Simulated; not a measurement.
# AgPd, a composed functional: a self-consistent calculation at fixed positions

Program: an electronic-structure code (development build), plane waves with its own PAW datasets. The cell is a known structure type with other elements put in, at an estimated volume. It was generated, and needn't be a real material.

## Input

Lengths are in Å, energies in eV and positions fractional. Keys for the starting density, mixing and convergence are left out.

```yaml
crystal:
  lattice:
    - [0.0, 2.41155863, 2.41155863]
    - [2.41155863, 0.0, 2.41155863]
    - [2.41155863, 2.41155863, 0.0]
  atoms:
    - { symbol: Ag, position: [0.0, 0.0, 0.0] }
    - { symbol: Pd, position: [0.5, 0.5, 0.5] }
kpoints:
  mp_grid: { grid: [6, 6, 6], shift: [0.0, 0.0, 0.0] }
magnetization:
  spin_polarized: false
scf:
  occupations: { method: fermi_dirac, width: 0.0421 }
  lower_state_search: "off"
hamiltonian:
  pseudopotentials: { kind: paw }
  xc: { exchange: pbe, correlation: pbe }
basis:
  ecutwfc: 420
```

## Result

- Free energy: -14560.8195 eV per cell, -7280.4097 eV per atom (its zero depends on the PAW datasets)
- Energy extrapolated to zero smearing: -14560.8130 eV per cell
- Valence electrons: 37
- k-points at the start of the run: 16
- Spin: not polarised

Electrons near each atom are the smooth valence density's integral over a sphere (radii in Å: Ag 1.40, Pd 1.40). The spheres may overlap, only waves up to 11 Å⁻¹ are summed, and the values aren't ionic charges.

| Atom | Electrons |
|---|---|
| Ag 1 | 18.79 |
| Pd 2 | 17.86 |

Long-wave Fourier components of the smooth valence density, as its integral over the cell times exp(-iG·r), in electrons:

| h k l | d, Å | Re | Im |
|---|---|---|---|
| 0 0 1 | 2.785 | 0.94 | 0.00 |
| 0 1 0 | 2.785 | 0.94 | 0.00 |
| 1 0 0 | 2.785 | 0.94 | 0.00 |
| 1 1 1 | 2.785 | 0.94 | 0.00 |
| 0 1 1 | 2.412 | 19.9 | 0.00 |
| 1 0 1 | 2.412 | 19.9 | 0.00 |
| 1 1 0 | 2.412 | 19.9 | 0.00 |
| 0 1 -1 | 1.705 | 12.1 | 0.00 |
| 1 0 -1 | 1.705 | 12.1 | 0.00 |
| 1 1 2 | 1.705 | 12.1 | 0.00 |
| 1 -1 0 | 1.705 | 12.1 | 0.00 |
| 1 2 1 | 1.705 | 12.1 | 0.00 |
| 2 1 1 | 1.705 | 12.1 | 0.00 |
| 0 1 2 | 1.454 | 0.79 | 0.00 |

This state isn't known to be the ground state.
